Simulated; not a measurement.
# NaF2H, PBE: a self-consistent calculation at fixed positions

Program: an electronic-structure code (development build), plane waves with its own PAW datasets. The cell is strained, with displaced atoms. It was generated, and needn't be a real material.

## Input

Lengths are in Å, energies in eV and positions fractional. Keys for the starting density, mixing and convergence are left out.

```yaml
crystal:
  lattice:
    - [0.00836, -1.884039, 3.016674]
    - [1.215662, -1.465288, -3.023575]
    - [5.258054, -0.015266, 0.004941]
  atoms:
    - { symbol: Na, position: [0.992228, 0.993855, 0.997848] }
    - { symbol: F, position: [0.565444, 0.176027, 0.244552] }
    - { symbol: F, position: [0.471016, 0.857821, 0.753732] }
    - { symbol: H, position: [0.484463, 0.977665, 0.521025] }
kpoints:
  mp_grid: { grid: [6, 6, 4], shift: [0.5, 0.5, 0.5] }
magnetization:
  spin_polarized: false
scf:
  occupations: { method: fermi_dirac }
  lower_state_search: "off"
hamiltonian:
  pseudopotentials: { kind: paw }
  xc: pbe
basis:
  ecutwfc: 420
```

## Result

- Free energy: -3122.2428 eV per cell, -780.5607 eV per atom (its zero depends on the PAW datasets)
- Energy extrapolated to zero smearing: -3122.2428 eV per cell
- Valence electrons: 24
- k-points at the start of the run: 72
- Spin: not polarised

Electrons near each atom are the smooth valence density's integral over a sphere (radii in Å: Na 1.40, F 0.96, H 0.66). The spheres may overlap, only waves up to 11 Å⁻¹ are summed, and the values aren't ionic charges.

| Atom | Electrons |
|---|---|
| Na 1 | 8.33 |
| F 2 | 6.71 |
| F 3 | 6.75 |
| H 4 | 0.72 |

Long-wave Fourier components of the smooth valence density, as its integral over the cell times exp(-iG·r), in electrons:

| h k l | d, Å | Re | Im |
|---|---|---|---|
| 0 0 1 | 4.828 | 7.42 | 0.12 |
| 0 1 1 | 3.029 | -2.88 | 1.26 |
| 1 -1 0 | 3.021 | -2.21 | 0.14 |
| 1 0 0 | 3.009 | -4.28 | 1.51 |
| 1 0 1 | 2.842 | 9.75 | 0.09 |
| 0 1 0 | 2.842 | 12.7 | -0.33 |
| 1 -1 -1 | 2.836 | 13.6 | -0.10 |
| 0 0 2 | 2.414 | -3.23 | -0.03 |
| 0 1 2 | 2.357 | 0.80 | 0.86 |
| 1 -1 1 | 2.353 | 0.04 | 0.09 |
| 1 0 -1 | 2.338 | 3.31 | 0.63 |
| 1 0 2 | 2.118 | 13.5 | -0.36 |
| 0 1 -1 | 2.111 | 12.5 | -0.76 |
| 1 -1 -2 | 2.109 | 12.0 | -0.30 |

This state isn't known to be the ground state.
